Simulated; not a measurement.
# EuHO6Ba2, a composed functional: a self-consistent calculation at fixed positions

Program: an electronic-structure code (development build), plane waves with its own PAW datasets. The cell is a known structure type with other elements put in, at an estimated volume. It was generated, and needn't be a real material.

## Input

Lengths are in Å, energies in eV and positions fractional. Keys for the starting density, mixing and convergence are left out.

```yaml
crystal:
  lattice:
    - [0.0, 4.181938, 4.181938]
    - [4.181938, 0.0, 4.181938]
    - [4.181938, 4.181938, 0.0]
  atoms:
    - { symbol: Eu, position: [0.5, 0.5, 0.5] }
    - { symbol: H, position: [0.0, 0.0, 0.0] }
    - { symbol: O, position: [0.75, 0.25, 0.25] }
    - { symbol: O, position: [0.25, 0.75, 0.25] }
    - { symbol: O, position: [0.25, 0.75, 0.75] }
    - { symbol: O, position: [0.75, 0.25, 0.75] }
    - { symbol: O, position: [0.25, 0.25, 0.75] }
    - { symbol: O, position: [0.75, 0.75, 0.25] }
    - { symbol: Ba, position: [0.25, 0.25, 0.25] }
    - { symbol: Ba, position: [0.75, 0.75, 0.75] }
kpoints:
  mp_grid: { grid: [4, 4, 4], shift: [0.0, 0.0, 0.0] }
magnetization:
  spin_polarized: false
scf:
  occupations: { method: fermi_dirac }
  lower_state_search: "off"
hamiltonian:
  pseudopotentials: { kind: paw }
  xc:
    exchange: { pbe: { weight: 1.0, kappa: 0.929, mu: 0.1022 } }
    correlation: pbe
basis:
  ecutwfc: 420
```

## Result

- Free energy: -23644.4070 eV per cell, -2364.4407 eV per atom (its zero depends on the PAW datasets)
- Energy extrapolated to zero smearing: -23644.1862 eV per cell
- Valence electrons: 74
- k-points at the start of the run: 8
- Spin: not polarised

Electrons near each atom are the smooth valence density's integral over a sphere (radii in Å: Eu 1.40, H 0.66, O 0.95, Ba 1.40). The spheres may overlap, only waves up to 11 Å⁻¹ are summed, and the values aren't ionic charges.

| Atom | Electrons |
|---|---|
| Eu 1 | 15.60 |
| H 2 | 0.27 |
| O 3 | 5.47 |
| O 4 | 5.47 |
| O 5 | 5.47 |
| O 6 | 5.47 |
| O 7 | 5.47 |
| O 8 | 5.47 |
| Ba 9 | 7.34 |
| Ba 10 | 7.34 |

Long-wave Fourier components of the smooth valence density, as its integral over the cell times exp(-iG·r), in electrons:

| h k l | d, Å | Re | Im |
|---|---|---|---|
| 0 0 1 | 4.829 | -12.4 | 0.00 |
| 0 1 0 | 4.829 | -12.4 | 0.00 |
| 1 0 0 | 4.829 | -12.4 | 0.00 |
| 1 1 1 | 4.829 | -12.4 | 0.00 |
| 0 1 1 | 4.182 | 12.2 | 0.00 |
| 1 0 1 | 4.182 | 12.2 | 0.00 |
| 1 1 0 | 4.182 | 12.2 | 0.00 |
| 1 2 1 | 2.957 | 7.65 | 0.00 |
| 2 1 1 | 2.957 | 7.65 | 0.00 |
| 0 1 -1 | 2.957 | 7.65 | 0.00 |
| 1 0 -1 | 2.957 | 7.65 | 0.00 |
| 1 1 2 | 2.957 | 7.65 | 0.00 |
| 1 -1 0 | 2.957 | 7.65 | 0.00 |
| 0 1 2 | 2.522 | -7.62 | 0.00 |

This state isn't known to be the ground state.
